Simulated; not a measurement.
# Y2N6Nd3, PBE: a self-consistent calculation at fixed positions

Program: an electronic-structure code (development build), plane waves with its own PAW datasets. The cell is disordered. It was generated, and needn't be a real material.

## Input

Lengths are in Å, energies in eV and positions fractional. Keys for the starting density, mixing and convergence are left out.

```yaml
crystal:
  lattice:
    - [5.682854, -0.209732, -0.573416]
    - [0.665922, 6.816108, -2.066341]
    - [-0.63726, 0.373898, 7.642092]
  atoms:
    - { symbol: "Y", position: [0.928613, 0.91236, 0.532383] }
    - { symbol: "Y", position: [0.682199, 0.223393, 0.987198] }
    - { symbol: "N", position: [0.421004, 0.969643, 0.67987] }
    - { symbol: "N", position: [0.56511, 0.941083, 0.183281] }
    - { symbol: "N", position: [0.04179, 0.113113, 0.259152] }
    - { symbol: "N", position: [0.402821, 0.210118, 0.256786] }
    - { symbol: "N", position: [0.431652, 0.034778, 0.434072] }
    - { symbol: "N", position: [0.763027, 0.28802, 0.392132] }
    - { symbol: Nd, position: [0.216277, 0.383124, 0.637482] }
    - { symbol: Nd, position: [0.401902, 0.622488, 0.299645] }
    - { symbol: Nd, position: [0.742732, 0.688697, 0.870453] }
kpoints:
  mp_grid: { grid: [3, 3, 3], shift: [0.0, 0.0, 0.5] }
magnetization:
  spin_polarized: false
scf:
  occupations: { method: fermi_dirac }
  lower_state_search: "off"
hamiltonian:
  pseudopotentials: { kind: paw }
  xc: pbe
basis:
  ecutwfc: 420
```

## Result

- Free energy: -31973.3486 eV per cell, -2906.6681 eV per atom (its zero depends on the PAW datasets)
- Energy extrapolated to zero smearing: -31972.2303 eV per cell
- Valence electrons: 94
- k-points at the start of the run: 14
- Spin: not polarised

Electrons near each atom are the smooth valence density's integral over a sphere (radii in Å: Y 1.40, N 1.02, Nd 1.40). The spheres may overlap, only waves up to 11 Å⁻¹ are summed, and the values aren't ionic charges.

| Atom | Electrons |
|---|---|
| Y 1 | 8.60 |
| Y 2 | 8.62 |
| N 3 | 4.37 |
| N 4 | 4.30 |
| N 5 | 4.24 |
| N 6 | 4.27 |
| N 7 | 4.29 |
| N 8 | 4.27 |
| Nd 9 | 11.40 |
| Nd 10 | 11.39 |
| Nd 11 | 11.42 |

Long-wave Fourier components of the smooth valence density, as its integral over the cell times exp(-iG·r), in electrons:

| h k l | d, Å | Re | Im |
|---|---|---|---|
| 0 0 1 | 7.330 | -11.6 | -5.26 |
| 0 1 0 | 6.922 | 4.98 | -3.66 |
| 0 1 -1 | 5.763 | 0.16 | 7.18 |
| 1 0 0 | 5.613 | -14.1 | 3.83 |
| 1 0 -1 | 4.870 | -1.49 | 7.70 |
| 0 1 1 | 4.524 | -8.58 | -3.44 |
| 1 1 0 | 4.454 | -5.16 | 4.64 |
| 1 1 -1 | 4.409 | 2.40 | 14.1 |
| 1 -1 0 | 4.271 | 5.95 | 7.79 |
| 1 0 1 | 4.133 | -9.44 | 26.4 |
| 1 -1 1 | 3.720 | 0.98 | 0.19 |
| 0 0 2 | 3.665 | -5.39 | 4.74 |
| 1 -1 -1 | 3.661 | -8.78 | -11.3 |
| 0 1 -2 | 3.614 | 12.5 | 1.97 |

This state isn't known to be the ground state.
